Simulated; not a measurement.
# Er2Cl2O4H4, PBEsol: a self-consistent calculation at fixed positions

Program: an electronic-structure code (development build), plane waves with its own PAW datasets. The cell is a known structure type with other elements put in, then strained and with its atoms displaced. It was generated, and needn't be a real material.

## Input

Lengths are in Å, energies in eV and positions fractional. Keys for the starting density, mixing and convergence are left out.

```yaml
crystal:
  lattice:
    - [5.958039, -0.033248, -0.070051]
    - [-0.020212, 3.621029, -0.007618]
    - [-2.405735, 0.000286, 6.375489]
  atoms:
    - { symbol: Er, position: [0.306091, 0.23487, 0.124687] }
    - { symbol: Er, position: [0.702734, 0.73225, 0.867112] }
    - { symbol: Cl, position: [0.238925, 0.75549, 0.440913] }
    - { symbol: Cl, position: [0.757124, 0.24008, 0.578107] }
    - { symbol: O, position: [0.095434, 0.746008, 0.9107] }
    - { symbol: O, position: [0.905765, 0.227291, 0.082708] }
    - { symbol: H, position: [0.109474, 0.745149, 0.766218] }
    - { symbol: H, position: [0.870257, 0.241593, 0.225127] }
    - { symbol: O, position: [0.567983, 0.769475, 0.15998] }
    - { symbol: O, position: [0.444596, 0.227431, 0.829285] }
    - { symbol: H, position: [0.680105, 0.72001, 0.284925] }
    - { symbol: H, position: [0.304361, 0.254437, 0.698703] }
kpoints:
  mp_grid: { grid: [3, 5, 3], shift: [0.5, 0.0, 0.5] }
magnetization:
  spin_polarized: false
scf:
  occupations: { method: cold, width: 0.0111 }
  lower_state_search: "off"
hamiltonian:
  pseudopotentials: { kind: paw }
  xc: pbesol
basis:
  ecutwfc: 420
```

## Result

- Free energy: -28383.6059 eV per cell, -2365.3005 eV per atom (its zero depends on the PAW datasets)
- Energy extrapolated to zero smearing: -28383.6060 eV per cell
- Valence electrons: 86
- k-points at the start of the run: 23
- Spin: not polarised

Electrons near each atom are the smooth valence density's integral over a sphere (radii in Å: Er 1.40, Cl 1.28, O 0.95, H 0.66). The spheres may overlap, only waves up to 11 Å⁻¹ are summed, and the values aren't ionic charges.

| Atom | Electrons |
|---|---|
| Er 1 | 19.95 |
| Er 2 | 20.01 |
| Cl 3 | 6.20 |
| Cl 4 | 6.23 |
| O 5 | 5.81 |
| O 6 | 5.76 |
| H 7 | 0.92 |
| H 8 | 0.82 |
| O 9 | 5.93 |
| O 10 | 5.83 |
| H 11 | 1.28 |
| H 12 | 1.02 |

Long-wave Fourier components of the smooth valence density, as the integral over the cell of the density times exp(-iG·r), in electrons:

| h k l | d, Å | Re | Im |
|---|---|---|---|
| 0 0 1 | 6.347 | 31.2 | 1.74 |
| 1 0 0 | 5.549 | -11.9 | 0.76 |
| 1 0 -1 | 5.225 | 15.2 | -0.10 |
| 0 1 0 | 3.621 | 1.95 | 0.06 |
| 1 0 1 | 3.581 | -22.6 | 0.63 |
| 1 0 -2 | 3.325 | 23.7 | -3.29 |
| 0 0 2 | 3.173 | 1.47 | -0.95 |
| 0 1 -1 | 3.151 | 15.8 | 1.93 |
| 0 1 1 | 3.139 | -14.4 | -2.94 |
| 1 -1 0 | 3.049 | 18.4 | -3.35 |
| 1 1 0 | 3.016 | -19.5 | -1.36 |
| 1 -1 -1 | 2.987 | 16.1 | -2.13 |
| 2 0 -1 | 2.970 | -14.6 | 1.89 |
| 1 1 -1 | 2.966 | -17.5 | -1.51 |

This state isn't known to be the ground state. Spin polarisation was switched off, and a magnetic state may lie much lower.
